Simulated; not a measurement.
# NbCl6K2, r2SCAN: a self-consistent calculation at fixed positions

Program: an electronic-structure code (development build), plane waves with its own PAW datasets. The cell is a known structure type with other elements put in, at an estimated volume. It was generated, and needn't be a real material.

## Input

Lengths are in Å, energies in eV and positions fractional. Keys for the starting density, mixing and convergence are left out.

```yaml
crystal:
  lattice:
    - [0.0, 5.033339, 5.033339]
    - [5.033339, 0.0, 5.033339]
    - [5.033339, 5.033339, 0.0]
  atoms:
    - { symbol: Nb, position: [0.0, 0.0, 0.0] }
    - { symbol: Cl, position: [0.7601, 0.2399, 0.7601] }
    - { symbol: Cl, position: [0.7601, 0.2399, 0.2399] }
    - { symbol: Cl, position: [0.2399, 0.7601, 0.2399] }
    - { symbol: Cl, position: [0.2399, 0.7601, 0.7601] }
    - { symbol: Cl, position: [0.7601, 0.7601, 0.2399] }
    - { symbol: Cl, position: [0.2399, 0.2399, 0.7601] }
    - { symbol: K, position: [0.75, 0.75, 0.75] }
    - { symbol: K, position: [0.25, 0.25, 0.25] }
kpoints:
  mp_grid: { grid: [3, 3, 3], shift: [0.0, 0.0, 0.0] }
magnetization:
  spin_polarized: false
scf:
  occupations: { method: fermi_dirac, width: 0.0646 }
  lower_state_search: "off"
hamiltonian:
  pseudopotentials: { kind: paw }
  xc: r2scan
basis:
  ecutwfc: 500
```

## Result

- Free energy: -14166.5459 eV per cell, -1574.0607 eV per atom (its zero depends on the PAW datasets)
- Energy extrapolated to zero smearing: -14166.4872 eV per cell
- Valence electrons: 73
- k-points at the start of the run: 4
- Spin: not polarised

Electrons near each atom are the smooth valence density's integral over a sphere (radii in Å: Nb 1.40, Cl 1.28, K 1.40). The spheres may overlap, only waves up to 11 Å⁻¹ are summed, and the values aren't ionic charges.

| Atom | Electrons |
|---|---|
| Nb 1 | 11.25 |
| Cl 2 | 6.26 |
| Cl 3 | 6.26 |
| Cl 4 | 6.26 |
| Cl 5 | 6.26 |
| Cl 6 | 6.26 |
| Cl 7 | 6.26 |
| K 8 | 7.77 |
| K 9 | 7.77 |

Long-wave Fourier components of the smooth valence density, as its integral over the cell times exp(-iG·r), in electrons:

| h k l | d, Å | Re | Im |
|---|---|---|---|
| 0 0 1 | 5.812 | 12.7 | 0.00 |
| 0 1 0 | 5.812 | 12.7 | 0.00 |
| 1 0 0 | 5.812 | 12.7 | 0.00 |
| 1 1 1 | 5.812 | 12.7 | 0.00 |
| 0 1 1 | 5.033 | 7.13 | 0.00 |
| 1 0 1 | 5.033 | 7.13 | 0.00 |
| 1 1 0 | 5.033 | 7.13 | 0.00 |
| 0 1 -1 | 3.559 | 10.7 | 0.00 |
| 1 0 -1 | 3.559 | 10.7 | 0.00 |
| 1 1 2 | 3.559 | 10.7 | 0.00 |
| 1 -1 0 | 3.559 | 10.7 | 0.00 |
| 1 2 1 | 3.559 | 10.7 | 0.00 |
| 2 1 1 | 3.559 | 10.7 | 0.00 |
| 0 1 2 | 3.035 | 6.24 | 0.00 |

This state isn't known to be the ground state.
